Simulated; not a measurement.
# SnSe4Cu2Zn, r2SCAN with spin-orbit coupling: a self-consistent calculation at fixed positions

Program: an electronic-structure code (development build), plane waves with its own PAW datasets. The cell is strained, with displaced atoms. It was generated, and needn't be a real material.

## Input

Lengths are in Å, energies in eV and positions fractional. Keys for the starting density, mixing and convergence are left out.

```yaml
crystal:
  lattice:
    - [-0.007683, 5.5619, -0.00286]
    - [5.554608, -0.007683, 0.010779]
    - [2.76272, 2.779959, -5.549023]
  atoms:
    - { symbol: Sn, position: [0.495515, 0.497223, 0.989606] }
    - { symbol: Se, position: [0.659187, 0.642176, 0.235828] }
    - { symbol: Se, position: [0.384592, 0.877118, 0.757256] }
    - { symbol: Se, position: [0.033906, 0.048714, 0.316087] }
    - { symbol: Se, position: [0.904918, 0.371351, 0.728304] }
    - { symbol: Cu, position: [0.757512, 0.252274, 0.498129] }
    - { symbol: Cu, position: [0.248185, 0.756153, 0.447319] }
    - { symbol: Zn, position: [0.996225, 0.994581, 0.005496] }
kpoints:
  mp_grid: { grid: [4, 4, 3], shift: [0.0, 0.5, 0.0] }
magnetization:
  noncollinear: true
  spin_orbit: true
scf:
  occupations: { method: cold, width: 0.0121 }
hamiltonian:
  pseudopotentials: { kind: paw_fr }
  xc: r2scan
basis:
  ecutwfc: 500
```

## Result

- Free energy: -44512.4132 eV per cell, -5564.0517 eV per atom (its zero depends on the PAW datasets)
- Energy extrapolated to zero smearing: -44512.4132 eV per cell
- Valence electrons: 128
- k-points at the start of the run: 24
- Spin: spinor wavefunctions, with every site's spin moment under 0.01 μB

Electrons near each atom are the smooth valence density's integral over a sphere (radii in Å: Sn 1.40, Se 1.40, Cu 1.40, Zn 1.40). The spheres may overlap, only waves up to 11 Å⁻¹ are summed, and the values aren't ionic charges.

| Atom | Electrons |
|---|---|
| Sn 1 | 12.31 |
| Se 2 | 15.30 |
| Se 3 | 15.27 |
| Se 4 | 15.41 |
| Se 5 | 15.23 |
| Cu 6 | 18.88 |
| Cu 7 | 18.81 |
| Zn 8 | 11.65 |

Long-wave Fourier components of the smooth valence density, as its integral over the cell times exp(-iG·r), in electrons:

| h k l | d, Å | Re | Im |
|---|---|---|---|
| 0 0 1 | 5.553 | -17.5 | -4.38 |
| 0 1 0 | 4.976 | 4.53 | 6.35 |
| 1 0 1 | 4.975 | -4.82 | -5.28 |
| 1 0 0 | 4.971 | 7.34 | 7.15 |
| 0 1 1 | 4.960 | 7.08 | 1.25 |
| 1 -1 0 | 3.936 | -12.9 | 2.79 |
| 1 1 1 | 3.925 | -9.62 | -9.11 |
| 1 -1 1 | 3.216 | 40.5 | -39.4 |
| 1 1 0 | 3.208 | 50.8 | -39.5 |
| 1 -1 -1 | 3.206 | 47.3 | 38.1 |
| 1 1 2 | 3.202 | 44.0 | 54.5 |
| 0 1 -1 | 3.086 | -13.8 | 7.97 |
| 1 0 2 | 3.083 | 13.7 | 1.07 |
| 1 0 -1 | 3.080 | -10.8 | 3.84 |

This state isn't known to be the ground state.
